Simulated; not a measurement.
# N4C2H8, r2SCAN: a self-consistent calculation at fixed positions

Program: an electronic-structure code (development build), plane waves with its own PAW datasets. The system is an isolated atom, molecule or cluster in a periodic box.

## Input

Lengths are in Å, energies in eV and positions fractional. Keys for the starting density, mixing and convergence are left out.

```yaml
crystal:
  lattice:
    - [14.272191, 0.0, 0.0]
    - [0.0, 13.342889, 0.0]
    - [0.0, 0.0, 13.124294]
  atoms:
    - { symbol: "N", position: [0.433493507, 0.581959532, 0.547137286] }
    - { symbol: "N", position: [0.461845418, 0.496006158, 0.603510275] }
    - { symbol: C, position: [0.47320883, 0.415813319, 0.530114418] }
    - { symbol: "N", position: [0.405211131, 0.362841474, 0.498834643] }
    - { symbol: "N", position: [0.570015897, 0.396012713, 0.486481014] }
    - { symbol: C, position: [0.594586809, 0.487466632, 0.42888282] }
    - { symbol: H, position: [0.431907484, 0.637158526, 0.600825377] }
    - { symbol: H, position: [0.362574025, 0.569725752, 0.527443543] }
    - { symbol: H, position: [0.525665353, 0.510683407, 0.631115106] }
    - { symbol: H, position: [0.339215879, 0.376748919, 0.527308152] }
    - { symbol: H, position: [0.61186691, 0.39348556, 0.545883991] }
    - { symbol: H, position: [0.660784121, 0.475569599, 0.39750744] }
    - { symbol: H, position: [0.595461419, 0.549912978, 0.482299025] }
    - { symbol: H, position: [0.545961484, 0.498618047, 0.368884894] }
kpoints:
  mp_grid: { grid: [1, 1, 1], shift: [0.0, 0.0, 0.0] }
magnetization:
  spin_polarized: false
scf:
  occupations: { method: gaussian, width: 0.1454 }
  lower_state_search: "off"
hamiltonian:
  pseudopotentials: { kind: paw }
  xc: r2scan
basis:
  ecutwfc: 500
```

## Result

- Free energy: -2168.9930 eV per cell, -154.9281 eV per atom (its zero depends on the PAW datasets)
- Energy extrapolated to zero smearing: -2168.9930 eV per cell
- Valence electrons: 36
- k-points at the start of the run: 1
- Spin: not polarised

Electrons near each atom are the smooth valence density's integral over a sphere (radii in Å: N 1.02, C 1.06, H 0.66). The spheres may overlap, only waves up to 11 Å⁻¹ are summed, and the values aren't ionic charges.

| Atom | Electrons |
|---|---|
| N 1 | 5.48 |
| N 2 | 5.59 |
| C 3 | 4.93 |
| N 4 | 5.41 |
| N 5 | 5.45 |
| C 6 | 4.78 |
| H 7 | 0.97 |
| H 8 | 0.90 |
| H 9 | 1.01 |
| H 10 | 0.93 |
| H 11 | 1.05 |
| H 12 | 0.95 |
| H 13 | 0.90 |
| H 14 | 0.92 |

Long-wave Fourier components of the smooth valence density, as its integral over the cell times exp(-iG·r), in electrons:

| h k l | d, Å | Re | Im |
|---|---|---|---|
| 1 0 0 | 14.272 | -31.0 | -1.87 |
| 0 1 0 | 13.343 | -30.1 | -6.81 |
| 0 0 1 | 13.124 | -32.4 | 3.26 |
| 1 1 0 | 9.747 | 26.3 | 6.33 |
| 1 -1 0 | 9.747 | 25.7 | -4.90 |
| 1 0 1 | 9.661 | 31.2 | -1.52 |
| 1 0 -1 | 9.661 | 24.3 | 5.29 |
| 0 1 1 | 9.357 | 25.8 | 3.87 |
| 0 1 -1 | 9.357 | 27.8 | 9.52 |
| 1 1 1 | 7.825 | -25.5 | -3.12 |
| 1 1 -1 | 7.825 | -21.0 | -9.52 |
| 1 -1 1 | 7.825 | -27.0 | 7.57 |
| 1 -1 -1 | 7.825 | -18.9 | 1.93 |
| 2 0 0 | 7.136 | 18.7 | 3.36 |

This state isn't known to be the ground state.
